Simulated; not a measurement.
# Cl10Zr5, r2SCAN: a self-consistent calculation at fixed positions

Program: an electronic-structure code (development build), plane waves with its own PAW datasets. The cell is a slab in vacuum. It was generated, and needn't be a real material.

## Input

Lengths are in Å, energies in eV and positions fractional. Keys for the starting density, mixing and convergence are left out.

```yaml
crystal:
  lattice:
    - [3.382787, 0.0, 0.0]
    - [-1.600198, -6.602283, 0.0]
    - [0.0, 0.0, 31.29165019]
  atoms:
    - { symbol: Cl, position: [0.944627, 0.344372, 0.35281508] }
    - { symbol: Cl, position: [0.536393, 0.376641, 0.44355825] }
    - { symbol: Cl, position: [0.036193, 0.490265, 0.5416766] }
    - { symbol: Cl, position: [0.605546, 0.518119, 0.63544608] }
    - { symbol: Cl, position: [0.15064, 0.58874, 0.72836204] }
    - { symbol: Zr, position: [0.835144, 0.016805, 0.29645958] }
    - { symbol: Zr, position: [0.373656, 0.085629, 0.38923179] }
    - { symbol: Zr, position: [0.916606, 0.150206, 0.48508041] }
    - { symbol: Zr, position: [0.409742, 0.221263, 0.57287203] }
    - { symbol: Zr, position: [0.999325, 0.284969, 0.67266701] }
    - { symbol: Cl, position: [0.201221, 0.75442, 0.27163796] }
    - { symbol: Cl, position: [0.714281, 0.812401, 0.36640717] }
    - { symbol: Cl, position: [0.276523, 0.875616, 0.4615789] }
    - { symbol: Cl, position: [0.787569, 0.933729, 0.55865726] }
    - { symbol: Cl, position: [0.337451, 0.989979, 0.64960662] }
kpoints:
  mp_grid: { grid: [6, 3, 1], shift: [0.0, 0.5, 0.0] }
magnetization:
  spin_polarized: false
scf:
  occupations: { method: fermi_dirac, width: 0.0184 }
  lower_state_search: "off"
hamiltonian:
  pseudopotentials: { kind: paw }
  xc: r2scan
efield:
  axis: 3
  dipole_correction: true
basis:
  ecutwfc: 500
```

## Result

- Free energy: -31834.8190 eV per cell, -2122.3213 eV per atom (its zero depends on the PAW datasets)
- Energy extrapolated to zero smearing: -31834.8124 eV per cell
- Valence electrons: 130
- k-points at the start of the run: 10
- Spin: not polarised

Electrons near each atom are the smooth valence density's integral over a sphere (radii in Å: Cl 1.28, Zr 1.40). The spheres may overlap, only waves up to 11 Å⁻¹ are summed, and the values aren't ionic charges.

| Atom | Electrons |
|---|---|
| Cl 1 | 6.26 |
| Cl 2 | 6.33 |
| Cl 3 | 6.26 |
| Cl 4 | 6.29 |
| Cl 5 | 6.16 |
| Zr 6 | 9.92 |
| Zr 7 | 10.06 |
| Zr 8 | 10.01 |
| Zr 9 | 9.99 |
| Zr 10 | 9.88 |
| Cl 11 | 6.28 |
| Cl 12 | 6.33 |
| Cl 13 | 6.32 |
| Cl 14 | 6.31 |
| Cl 15 | 6.24 |

Long-wave Fourier components of the smooth valence density, as its integral over the cell times exp(-iG·r), in electrons:

| h k l | d, Å | Re | Im |
|---|---|---|---|
| 0 0 1 | 31.292 | -86.5 | -4.00 |
| 0 0 2 | 15.646 | 7.74 | 0.96 |
| 0 0 3 | 10.431 | 24.9 | 3.94 |
| 0 0 4 | 7.823 | -6.12 | -2.39 |
| 0 1 0 | 6.602 | 17.2 | -20.7 |
| 0 1 1 | 6.460 | -5.13 | 1.06 |
| 0 1 -1 | 6.460 | -22.3 | 40.7 |
| 0 0 5 | 6.258 | -11.4 | -2.29 |
| 0 1 2 | 6.083 | -1.31 | -0.49 |
| 0 1 -2 | 6.083 | 12.0 | -29.1 |
| 0 1 3 | 5.579 | 0.04 | 3.44 |
| 0 1 -3 | 5.579 | 3.43 | -4.68 |
| 0 0 6 | 5.215 | 4.48 | 0.32 |
| 0 1 4 | 5.045 | 3.00 | 2.22 |

This state isn't known to be the ground state.
